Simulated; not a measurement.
# O8Y4C, r2SCAN: a self-consistent calculation at fixed positions

Program: an electronic-structure code (development build), plane waves with its own PAW datasets. The cell is a crystal's, with a point defect. It was generated, and needn't be a real material.

## Input

Lengths are in Å, energies in eV and positions fractional. Keys for the starting density, mixing and convergence are left out.

```yaml
crystal:
  lattice:
    - [6.355006, -0.01065, -0.010203]
    - [-0.010777, 6.399782, -0.005958]
    - [-3.095397, -6.4e-05, 5.635557]
  atoms:
    - { symbol: O, position: [0.450264, 0.386102, 0.256766] }
    - { symbol: O, position: [0.557273, 0.914057, 0.26024] }
    - { symbol: O, position: [0.552652, 0.611982, 0.746738] }
    - { symbol: O, position: [0.42769, 0.107152, 0.725731] }
    - { symbol: "Y", position: [0.233381, 0.124133, 0.978826] }
    - { symbol: "Y", position: [0.768339, 0.626703, 0.518749] }
    - { symbol: "Y", position: [0.775556, 0.86962, 0.035338] }
    - { symbol: "Y", position: [0.278059, 0.387243, 0.518144] }
    - { symbol: O, position: [0.999209, 0.177331, 0.169404] }
    - { symbol: O, position: [0.99819, 0.689593, 0.345944] }
    - { symbol: O, position: [0.032672, 0.844405, 0.843712] }
    - { symbol: O, position: [0.976657, 0.34992, 0.670824] }
    - { symbol: C, position: [0.701993, 0.120121, 0.471064] }
kpoints:
  mp_grid: { grid: [3, 3, 3], shift: [0.0, 0.0, 0.5] }
magnetization:
  spin_polarized: false
scf:
  occupations: { method: fermi_dirac, width: 0.08 }
  lower_state_search: "off"
hamiltonian:
  pseudopotentials: { kind: paw }
  xc: r2scan
basis:
  ecutwfc: 500
```

## Result

- Free energy: -20245.9439 eV per cell, -1557.3803 eV per atom (its zero depends on the PAW datasets)
- Energy extrapolated to zero smearing: -20245.8154 eV per cell
- Valence electrons: 96
- k-points at the start of the run: 14
- Spin: not polarised

Electrons near each atom are the smooth valence density's integral over a sphere (radii in Å: O 0.95, Y 1.40, C 1.06). The spheres may overlap, only waves up to 11 Å⁻¹ are summed, and the values aren't ionic charges.

| Atom | Electrons |
|---|---|
| O 1 | 5.54 |
| O 2 | 5.58 |
| O 3 | 5.59 |
| O 4 | 5.54 |
| Y 5 | 8.90 |
| Y 6 | 8.89 |
| Y 7 | 8.82 |
| Y 8 | 8.87 |
| O 9 | 5.53 |
| O 10 | 5.63 |
| O 11 | 5.61 |
| O 12 | 5.60 |
| C 13 | 2.90 |

Long-wave Fourier components of the smooth valence density, as its integral over the cell times exp(-iG·r), in electrons:

| h k l | d, Å | Re | Im |
|---|---|---|---|
| 0 1 0 | 6.400 | 2.75 | -1.86 |
| 0 0 1 | 5.631 | -4.93 | 0.81 |
| 1 0 0 | 5.565 | 2.29 | 2.35 |
| 1 0 -1 | 5.504 | 0.47 | -3.92 |
| 0 1 -1 | 4.231 | 22.3 | 4.26 |
| 0 1 1 | 4.223 | 23.1 | -1.79 |
| 1 -1 0 | 4.207 | 21.8 | -2.54 |
| 1 1 0 | 4.191 | -19.7 | 3.59 |
| 1 -1 -1 | 4.177 | 1.49 | 0.19 |
| 1 1 -1 | 4.169 | -4.28 | -4.92 |
| 1 0 1 | 3.251 | 6.92 | -2.89 |
| 1 0 -2 | 3.214 | 5.25 | 0.79 |
| 0 2 0 | 3.200 | -4.40 | -0.79 |
| 2 0 -1 | 3.177 | 1.28 | -1.95 |

This state isn't known to be the ground state.
